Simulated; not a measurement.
# P2V6, a composed functional +U: a self-consistent calculation at fixed positions

Program: an electronic-structure code (development build), plane waves with its own PAW datasets. The cell is a known structure type with other elements put in, at an estimated volume. It was generated, and needn't be a real material.

## Input

Lengths are in Å, energies in eV and positions fractional. Keys for the starting density, mixing and convergence are left out.

```yaml
crystal:
  lattice:
    - [2.205152, 3.819433, 0.0]
    - [-2.205152, 3.819433, 0.0]
    - [0.0, 0.0, 7.839047]
  atoms:
    - { symbol: P, position: [0.3333, 0.3334, 0.25] }
    - { symbol: P, position: [0.6666, 0.6667, 0.75] }
    - { symbol: V, position: [0.0, 0.0, 0.25] }
    - { symbol: V, position: [0.0, 0.0, 0.75] }
    - { symbol: V, position: [0.3333, 0.3334, 0.583] }
    - { symbol: V, position: [0.6666, 0.6667, 0.083] }
    - { symbol: V, position: [0.3333, 0.3334, 0.917] }
    - { symbol: V, position: [0.6667, 0.6667, 0.417] }
kpoints:
  mp_grid: { grid: [5, 5, 3], shift: [0.0, 0.0, 0.0] }
magnetization:
  spin_polarized: false
scf:
  occupations: { method: fermi_dirac }
  lower_state_search: "off"
hamiltonian:
  pseudopotentials: { kind: paw }
  xc: { exchange: r2scan, correlation: pbe }
  hubbard:
    projectors: all-electron-ortho-atomic
    sites: [{ species: V, l: d, u_eff: 6.49 }]
basis:
  ecutwfc: 500
```

## Result

- Free energy: -18984.6504 eV per cell, -2373.0813 eV per atom (its zero depends on the PAW datasets)
- Energy extrapolated to zero smearing: -18984.5094 eV per cell
- Valence electrons: 88
- k-points at the start of the run: 38
- Spin: not polarised

Electrons near each atom are the smooth valence density's integral over a sphere (radii in Å: P 1.39, V 1.40). The spheres may overlap, only waves up to 11 Å⁻¹ are summed, and the values aren't ionic charges.

| Atom | Electrons |
|---|---|
| P 1 | 4.82 |
| P 2 | 4.82 |
| V 3 | 12.12 |
| V 4 | 12.12 |
| V 5 | 12.05 |
| V 6 | 12.05 |
| V 7 | 12.06 |
| V 8 | 12.05 |

Eigenvalues of the Hubbard occupation matrices (for one spin):

- V 3 3d: 0.04 0.12 0.12 0.85 0.85
- V 4 3d: 0.04 0.12 0.12 0.85 0.85
- V 5 3d: 0.05 0.05 0.06 0.89 0.89
- V 6 3d: 0.05 0.05 0.06 0.89 0.89
- V 7 3d: 0.05 0.05 0.06 0.89 0.89
- V 8 3d: 0.05 0.05 0.06 0.89 0.89

Long-wave Fourier components of the smooth valence density, as its integral over the cell times exp(-iG·r), in electrons:

| h k l | d, Å | Re | Im |
|---|---|---|---|
| 0 0 2 | 3.920 | -5.41 | 0.00 |
| 0 1 0 | 3.819 | -2.67 | 0.01 |
| 1 0 0 | 3.819 | -2.66 | 0.00 |
| 1 1 0 | 3.819 | -2.66 | 0.00 |
| 0 1 1 | 3.434 | 11.7 | 0.00 |
| 0 1 -1 | 3.434 | -11.7 | 0.00 |
| 1 0 1 | 3.434 | 11.7 | 0.00 |
| 1 0 -1 | 3.434 | -11.7 | 0.00 |
| 1 1 1 | 3.434 | -11.7 | 0.00 |
| 1 1 -1 | 3.434 | 11.7 | -0.01 |
| 0 1 2 | 2.735 | -22.3 | 0.00 |
| 0 1 -2 | 2.735 | -22.3 | 0.00 |
| 1 0 2 | 2.735 | -22.3 | 0.00 |
| 1 0 -2 | 2.735 | -22.3 | 0.00 |

A later search on this cell and these settings reached a state 327 meV per atom lower, so the state above isn't the ground state.
